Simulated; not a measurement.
# KPd2P2, PBE: a self-consistent calculation at fixed positions

Program: an electronic-structure code (development build), plane waves with its own PAW datasets. The cell is a known structure type with other elements put in, then strained and with its atoms displaced. It was generated, and needn't be a real material.

## Input

Lengths are in Å, energies in eV and positions fractional. Keys for the starting density, mixing and convergence are left out.

```yaml
crystal:
  lattice:
    - [-0.072704, 3.816456, -0.105511]
    - [3.907963, -0.072704, 0.09401]
    - [1.76047, 2.048262, -6.336078]
  atoms:
    - { symbol: K, position: [0.016663, 0.985148, 0.005165] }
    - { symbol: Pd, position: [0.773764, 0.254434, 0.5008] }
    - { symbol: Pd, position: [0.261229, 0.734744, 0.504928] }
    - { symbol: P, position: [0.360528, 0.321291, 0.272568] }
    - { symbol: P, position: [0.643771, 0.626714, 0.722783] }
kpoints:
  mp_grid: { grid: [5, 5, 3], shift: [0.5, 0.5, 0.0] }
magnetization:
  spin_polarized: false
scf:
  occupations: { method: fermi_dirac }
  lower_state_search: "off"
hamiltonian:
  pseudopotentials: { kind: paw }
  xc: pbe
basis:
  ecutwfc: 420
```

## Result

- Free energy: -16996.3552 eV per cell, -3399.2710 eV per atom (its zero depends on the PAW datasets)
- Energy extrapolated to zero smearing: -16996.2914 eV per cell
- Valence electrons: 55
- k-points at the start of the run: 38
- Spin: not polarised

Electrons near each atom are the smooth valence density's integral over a sphere (radii in Å: K 1.40, Pd 1.40, P 1.39). The spheres may overlap, only waves up to 11 Å⁻¹ are summed, and the values aren't ionic charges.

| Atom | Electrons |
|---|---|
| K 1 | 7.90 |
| Pd 2 | 17.67 |
| Pd 3 | 17.63 |
| P 4 | 4.71 |
| P 5 | 4.79 |

Long-wave Fourier components of the smooth valence density, as its integral over the cell times exp(-iG·r), in electrons:

| h k l | d, Å | Re | Im |
|---|---|---|---|
| 0 0 1 | 6.318 | -25.9 | 0.31 |
| 0 1 0 | 3.780 | 1.34 | 0.02 |
| 1 0 1 | 3.704 | 1.75 | -0.72 |
| 0 1 1 | 3.680 | 3.62 | -0.26 |
| 1 0 0 | 3.595 | 3.75 | -0.68 |
| 0 0 2 | 3.159 | 25.6 | -1.33 |
| 0 1 -1 | 2.933 | 9.52 | 1.15 |
| 1 0 2 | 2.905 | 7.80 | -0.83 |
| 0 1 2 | 2.797 | 6.16 | 0.58 |
| 1 -1 0 | 2.776 | -14.1 | 1.68 |
| 1 0 -1 | 2.752 | 5.83 | -0.29 |
| 1 1 1 | 2.679 | -13.8 | 2.23 |
| 1 -1 1 | 2.613 | 24.0 | -4.22 |
| 1 -1 -1 | 2.476 | 23.2 | -3.09 |

This state isn't known to be the ground state.
